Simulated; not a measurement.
# BiSr, r2SCAN: a self-consistent calculation at fixed positions

Program: an electronic-structure code (development build), plane waves with its own PAW datasets. The system is an isolated atom, molecule or cluster in a periodic box.

## Input

Lengths are in Å, energies in eV and positions fractional. Keys for the starting density, mixing and convergence are left out.

```yaml
crystal:
  lattice:
    - [10.760762, 0.0, 0.0]
    - [0.0, 13.316894, 0.0]
    - [0.0, 0.0, 12.468205]
  atoms:
    - { symbol: Bi, position: [0.847054, 0.489913, 0.640424] }
    - { symbol: Sr, position: [0.62368, 0.737694, 0.505237] }
kpoints:
  mp_grid: { grid: [1, 1, 1], shift: [0.0, 0.0, 0.0] }
magnetization:
  spin_polarized: false
scf:
  occupations: { method: fermi_dirac }
  lower_state_search: "off"
hamiltonian:
  pseudopotentials: { kind: paw }
  xc: r2scan
basis:
  ecutwfc: 500
```

## Result

- Free energy: -15961.5583 eV per cell, -7980.7791 eV per atom (its zero depends on the PAW datasets)
- Energy extrapolated to zero smearing: -15961.3619 eV per cell
- Valence electrons: 25
- k-points at the start of the run: 1
- Spin: not polarised

Electrons near each atom are the smooth valence density's integral over a sphere (radii in Å: Bi 1.40, Sr 1.40). The spheres may overlap, only waves up to 11 Å⁻¹ are summed, and the values aren't ionic charges.

| Atom | Electrons |
|---|---|
| Bi 1 | 12.67 |
| Sr 2 | 7.84 |

Long-wave Fourier components of the smooth valence density, as its integral over the cell times exp(-iG·r), in electrons:

| h k l | d, Å | Re | Im |
|---|---|---|---|
| 0 1 0 | 13.317 | -15.4 | 8.17 |
| 0 0 1 | 12.468 | -18.3 | 11.6 |
| 1 0 0 | 10.761 | 1.93 | 18.0 |
| 0 1 1 | 9.102 | 9.94 | -18.8 |
| 0 1 -1 | 9.102 | 9.25 | 2.85 |
| 1 1 0 | 8.370 | -12.6 | -18.2 |
| 1 -1 0 | 8.370 | -2.21 | -5.43 |
| 1 0 1 | 8.146 | -7.97 | -7.20 |
| 1 0 -1 | 8.146 | 9.84 | -18.9 |
| 1 1 1 | 6.949 | 18.4 | 7.80 |
| 1 1 -1 | 6.949 | 0.63 | 18.7 |
| 1 -1 1 | 6.949 | 7.07 | -4.59 |
| 1 -1 -1 | 6.949 | -8.64 | 7.48 |
| 0 2 0 | 6.658 | 5.21 | 0.32 |

This state isn't known to be the ground state.
